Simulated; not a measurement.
# CaF6Zr, r2SCAN: a self-consistent calculation at fixed positions

Program: an electronic-structure code (development build), plane waves with its own PAW datasets. The cell is a known structure type with other elements put in, at an estimated volume. It was generated, and needn't be a real material.

## Input

Lengths are in Å, energies in eV and positions fractional. Keys for the starting density, mixing and convergence are left out.

```yaml
crystal:
  lattice:
    - [2.916612, 1.683902, 4.762805]
    - [-2.916612, 1.683902, 4.762805]
    - [-2.916612, -5.051717, 0.0]
  atoms:
    - { symbol: Ca, position: [0.0, 0.5, 0.5] }
    - { symbol: F, position: [0.468, 0.724, 0.234] }
    - { symbol: F, position: [0.958, 0.234, 0.724] }
    - { symbol: F, position: [0.958, 0.234, 0.234] }
    - { symbol: F, position: [0.532, 0.276, 0.766] }
    - { symbol: F, position: [0.042, 0.766, 0.766] }
    - { symbol: F, position: [0.042, 0.766, 0.276] }
    - { symbol: Zr, position: [0.0, 0.0, 0.0] }
kpoints:
  mp_grid: { grid: [5, 4, 4], shift: [0.0, 0.0, 0.0] }
magnetization:
  spin_polarized: false
scf:
  occupations: { method: fermi_dirac }
  lower_state_search: "off"
hamiltonian:
  pseudopotentials: { kind: paw }
  xc: r2scan
basis:
  ecutwfc: 500
```

## Result

- Free energy: -10889.5925 eV per cell, -1361.1991 eV per atom (its zero depends on the PAW datasets)
- Energy extrapolated to zero smearing: -10889.5925 eV per cell
- Valence electrons: 64
- k-points at the start of the run: 42
- Spin: not polarised

Electrons near each atom are the smooth valence density's integral over a sphere (radii in Å: Ca 1.40, F 0.96, Zr 1.40). The spheres may overlap, only waves up to 11 Å⁻¹ are summed, and the values aren't ionic charges.

| Atom | Electrons |
|---|---|
| Ca 1 | 8.65 |
| F 2 | 6.81 |
| F 3 | 6.81 |
| F 4 | 6.81 |
| F 5 | 6.81 |
| F 6 | 6.81 |
| F 7 | 6.81 |
| Zr 8 | 10.96 |

Long-wave Fourier components of the smooth valence density, as its integral over the cell times exp(-iG·r), in electrons:

| h k l | d, Å | Re | Im |
|---|---|---|---|
| 0 0 1 | 4.763 | 1.36 | 0.00 |
| 0 1 0 | 4.763 | 1.36 | 0.00 |
| 1 0 -1 | 4.763 | 1.36 | 0.00 |
| 1 1 0 | 4.763 | 14.9 | 0.00 |
| 0 1 1 | 4.125 | 26.5 | 0.00 |
| 1 1 -1 | 4.125 | 26.5 | 0.00 |
| 1 0 0 | 4.125 | 26.5 | 0.00 |
| 0 1 -1 | 2.917 | 0.23 | 0.00 |
| 1 0 -2 | 2.917 | 0.23 | 0.00 |
| 1 -1 -1 | 2.917 | 0.23 | 0.00 |
| 1 1 1 | 2.917 | 1.11 | 0.00 |
| 1 2 0 | 2.917 | 1.11 | 0.00 |
| 2 1 -1 | 2.917 | 1.11 | 0.00 |
| 1 -1 -2 | 2.487 | -3.71 | 0.00 |

This state isn't known to be the ground state.
